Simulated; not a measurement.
# Cd2O2Br2, r2SCAN: a self-consistent calculation at fixed positions

Program: an electronic-structure code (development build), plane waves with its own PAW datasets. The cell is a known structure type with other elements put in, at an estimated volume. It was generated, and needn't be a real material.

## Input

Lengths are in Å, energies in eV and positions fractional. Keys for the starting density, mixing and convergence are left out.

```yaml
crystal:
  lattice:
    - [4.055559, 0.0, 0.0]
    - [0.0, 4.055559, 0.0]
    - [0.0, 0.0, 7.634171]
  atoms:
    - { symbol: Cd, position: [0.0, 0.5, 0.16] }
    - { symbol: Cd, position: [0.5, 0.0, 0.84] }
    - { symbol: O, position: [0.0, 0.0, 0.0] }
    - { symbol: O, position: [0.5, 0.5, 0.0] }
    - { symbol: Br, position: [0.0, 0.5, 0.64] }
    - { symbol: Br, position: [0.5, 0.0, 0.36] }
kpoints:
  mp_grid: { grid: [5, 5, 3], shift: [0.5, 0.5, 0.5] }
magnetization:
  spin_polarized: false
scf:
  occupations: { method: methfessel_paxton, width: 0.0216 }
  lower_state_search: "off"
hamiltonian:
  pseudopotentials: { kind: paw }
  xc: r2scan
basis:
  ecutwfc: 500
```

## Result

- Free energy: -23256.3260 eV per cell, -3876.0543 eV per atom (its zero depends on the PAW datasets)
- Energy extrapolated to zero smearing: -23256.3256 eV per cell
- Valence electrons: 66
- k-points at the start of the run: 12
- Spin: not polarised

Electrons near each atom are the smooth valence density's integral over a sphere (radii in Å: Cd 1.40, O 0.95, Br 1.40). The spheres may overlap, only waves up to 11 Å⁻¹ are summed, and the values aren't ionic charges.

| Atom | Electrons |
|---|---|
| Cd 1 | 18.43 |
| Cd 2 | 18.43 |
| O 3 | 5.44 |
| O 4 | 5.44 |
| Br 5 | 5.95 |
| Br 6 | 5.95 |

Long-wave Fourier components of the smooth valence density, as its integral over the cell times exp(-iG·r), in electrons:

| h k l | d, Å | Re | Im |
|---|---|---|---|
| 0 0 1 | 7.634 | 23.6 | 0.00 |
| 0 0 2 | 3.817 | -4.42 | 0.00 |
| 0 1 1 | 3.582 | 0.00 | 19.2 |
| 0 1 -1 | 3.582 | 0.00 | -19.2 |
| 1 0 1 | 3.582 | 0.00 | -19.2 |
| 1 0 -1 | 3.582 | 0.00 | 19.2 |
| 1 1 0 | 2.868 | -22.5 | 0.00 |
| 1 -1 0 | 2.868 | -22.5 | 0.00 |
| 0 1 2 | 2.780 | 0.00 | 27.9 |
| 0 1 -2 | 2.780 | 0.00 | -27.9 |
| 1 0 2 | 2.780 | 0.00 | -27.9 |
| 1 0 -2 | 2.780 | 0.00 | 27.9 |
| 1 1 1 | 2.685 | -2.33 | 0.00 |
| 1 1 -1 | 2.685 | -2.33 | 0.00 |

This state isn't known to be the ground state.
